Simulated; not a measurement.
# Sb4Ag12, PBE: a self-consistent calculation at fixed positions

Program: an electronic-structure code (development build), plane waves with its own PAW datasets. The cell is strained, with displaced atoms. It was generated, and needn't be a real material.

## Input

Lengths are in Å, energies in eV and positions fractional. Keys for the starting density, mixing and convergence are left out.

```yaml
crystal:
  lattice:
    - [5.986121, 0.014577, -0.048594]
    - [0.023397, 9.411351, 0.013875]
    - [-0.042116, 0.007492, 4.927881]
  atoms:
    - { symbol: Sb, position: [0.008065, 0.993398, 0.943701] }
    - { symbol: Sb, position: [0.989835, 0.501892, 0.967462] }
    - { symbol: Sb, position: [0.530137, 0.003567, 0.97789] }
    - { symbol: Sb, position: [0.523216, 0.500781, 0.990627] }
    - { symbol: Ag, position: [0.251567, 0.002788, 0.515501] }
    - { symbol: Ag, position: [0.22622, 0.501164, 0.498387] }
    - { symbol: Ag, position: [0.752778, 0.004614, 0.518032] }
    - { symbol: Ag, position: [0.737, 0.500554, 0.498073] }
    - { symbol: Ag, position: [0.005392, 0.246167, 0.645086] }
    - { symbol: Ag, position: [0.003276, 0.758182, 0.675348] }
    - { symbol: Ag, position: [0.504484, 0.240868, 0.648894] }
    - { symbol: Ag, position: [0.497057, 0.745932, 0.652545] }
    - { symbol: Ag, position: [0.266787, 0.252647, 0.146777] }
    - { symbol: Ag, position: [0.248507, 0.756542, 0.161362] }
    - { symbol: Ag, position: [0.759625, 0.256902, 0.156087] }
    - { symbol: Ag, position: [0.751683, 0.747273, 0.164046] }
kpoints:
  mp_grid: { grid: [3, 2, 4], shift: [0.0, 0.0, 0.5] }
magnetization:
  spin_polarized: false
scf:
  occupations: { method: fermi_dirac }
  lower_state_search: "off"
hamiltonian:
  pseudopotentials: { kind: paw }
  xc: pbe
basis:
  ecutwfc: 420
```

## Result

- Free energy: -117020.5005 eV per cell, -7313.7813 eV per atom (its zero depends on the PAW datasets)
- Energy extrapolated to zero smearing: -117020.4496 eV per cell
- Valence electrons: 288
- k-points at the start of the run: 12
- Spin: not polarised

Electrons near each atom are the smooth valence density's integral over a sphere (radii in Å: Sb 1.40, Ag 1.40). The spheres may overlap, only waves up to 11 Å⁻¹ are summed, and the values aren't ionic charges.

| Atom | Electrons |
|---|---|
| Sb 1 | 13.37 |
| Sb 2 | 13.27 |
| Sb 3 | 13.27 |
| Sb 4 | 13.26 |
| Ag 5 | 18.25 |
| Ag 6 | 18.16 |
| Ag 7 | 18.31 |
| Ag 8 | 18.25 |
| Ag 9 | 18.20 |
| Ag 10 | 18.26 |
| Ag 11 | 18.20 |
| Ag 12 | 18.17 |
| Ag 13 | 18.14 |
| Ag 14 | 18.16 |
| Ag 15 | 18.21 |
| Ag 16 | 18.20 |

Long-wave Fourier components of the smooth valence density, as its integral over the cell times exp(-iG·r), in electrons:

| h k l | d, Å | Re | Im |
|---|---|---|---|
| 0 1 0 | 9.411 | 1.27 | -0.14 |
| 1 0 0 | 5.985 | 1.17 | 3.84 |
| 1 1 0 | 5.062 | 0.71 | -0.51 |
| 1 -1 0 | 5.039 | -1.05 | -4.23 |
| 0 0 1 | 4.927 | -18.2 | 11.5 |
| 0 2 0 | 4.706 | -16.6 | -0.87 |
| 0 1 1 | 4.371 | -2.23 | 9.84 |
| 0 1 -1 | 4.360 | -0.94 | -6.08 |
| 1 0 -1 | 3.836 | -1.04 | -1.78 |
| 1 0 1 | 3.773 | 0.34 | 7.79 |
| 1 2 0 | 3.708 | 3.00 | 8.59 |
| 1 -2 0 | 3.690 | 0.34 | -0.07 |
| 1 1 -1 | 3.553 | 1.31 | 0.76 |
| 1 -1 -1 | 3.551 | 1.61 | -5.62 |

This state isn't known to be the ground state.
